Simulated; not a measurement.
# Y2Ge3InAl4, PBE: a self-consistent calculation at fixed positions

Program: an electronic-structure code (development build), plane waves with its own PAW datasets. The cell is a crystal's, with a point defect. It was generated, and needn't be a real material.

## Input

Lengths are in Å, energies in eV and positions fractional. Keys for the starting density, mixing and convergence are left out.

```yaml
crystal:
  lattice:
    - [6.215894, 3.739478, 0.002495]
    - [-2.088121, 3.767461, 0.016958]
    - [4.140487, 0.010552, 6.762567]
  atoms:
    - { symbol: "Y", position: [0.992441, 0.930266, 0.01589] }
    - { symbol: "Y", position: [0.531867, 0.507718, 0.012998] }
    - { symbol: Ge, position: [0.054985, 0.63021, 0.242779] }
    - { symbol: Ge, position: [0.550195, 0.121534, 0.205973] }
    - { symbol: In, position: [0.462645, 0.896257, 0.781028] }
    - { symbol: Ge, position: [0.997472, 0.429847, 0.718398] }
    - { symbol: Al, position: [0.321679, 0.326444, 0.630657] }
    - { symbol: Al, position: [0.841438, 0.840173, 0.656997] }
    - { symbol: Al, position: [0.11681, 0.163292, 0.377425] }
    - { symbol: Al, position: [0.642968, 0.754877, 0.41046] }
kpoints:
  mp_grid: { grid: [3, 5, 3], shift: [0.5, 0.5, 0.0] }
magnetization:
  spin_polarized: false
scf:
  occupations: { method: fermi_dirac }
  lower_state_search: "off"
hamiltonian:
  pseudopotentials: { kind: paw }
  xc: pbe
basis:
  ecutwfc: 420
```

## Result

- Free energy: -28330.1975 eV per cell, -2833.0197 eV per atom (its zero depends on the PAW datasets)
- Energy extrapolated to zero smearing: -28330.1367 eV per cell
- Valence electrons: 89
- k-points at the start of the run: 23
- Spin: not polarised

Electrons near each atom are the smooth valence density's integral over a sphere (radii in Å: Y 1.40, Ge 1.40, In 1.40, Al 1.40). The spheres may overlap, only waves up to 11 Å⁻¹ are summed, and the values aren't ionic charges.

| Atom | Electrons |
|---|---|
| Y 1 | 8.98 |
| Y 2 | 9.03 |
| Ge 3 | 13.21 |
| Ge 4 | 13.14 |
| In 5 | 11.87 |
| Ge 6 | 13.53 |
| Al 7 | 2.24 |
| Al 8 | 2.22 |
| Al 9 | 2.18 |
| Al 10 | 2.01 |

Long-wave Fourier components of the smooth valence density, as its integral over the cell times exp(-iG·r), in electrons:

| h k l | d, Å | Re | Im |
|---|---|---|---|
| 0 0 1 | 6.770 | 16.0 | -2.23 |
| 1 0 1 | 6.392 | -5.40 | 3.54 |
| 1 0 0 | 6.390 | 2.18 | -0.46 |
| 0 1 0 | 4.112 | -2.12 | 4.93 |
| 0 1 -1 | 4.093 | 4.27 | 6.68 |
| 1 0 2 | 3.832 | -1.26 | 1.10 |
| 1 0 -1 | 3.830 | -7.75 | 0.34 |
| 1 1 0 | 3.760 | -14.8 | 9.49 |
| 1 -1 1 | 3.645 | -10.0 | -5.16 |
| 2 0 1 | 3.625 | -4.67 | -2.91 |
| 0 0 2 | 3.385 | -24.8 | -9.51 |
| 1 1 1 | 3.297 | 38.3 | -2.63 |
| 1 1 -1 | 3.277 | -16.3 | 10.5 |
| 1 -1 0 | 3.218 | -21.6 | -3.98 |

This state isn't known to be the ground state.
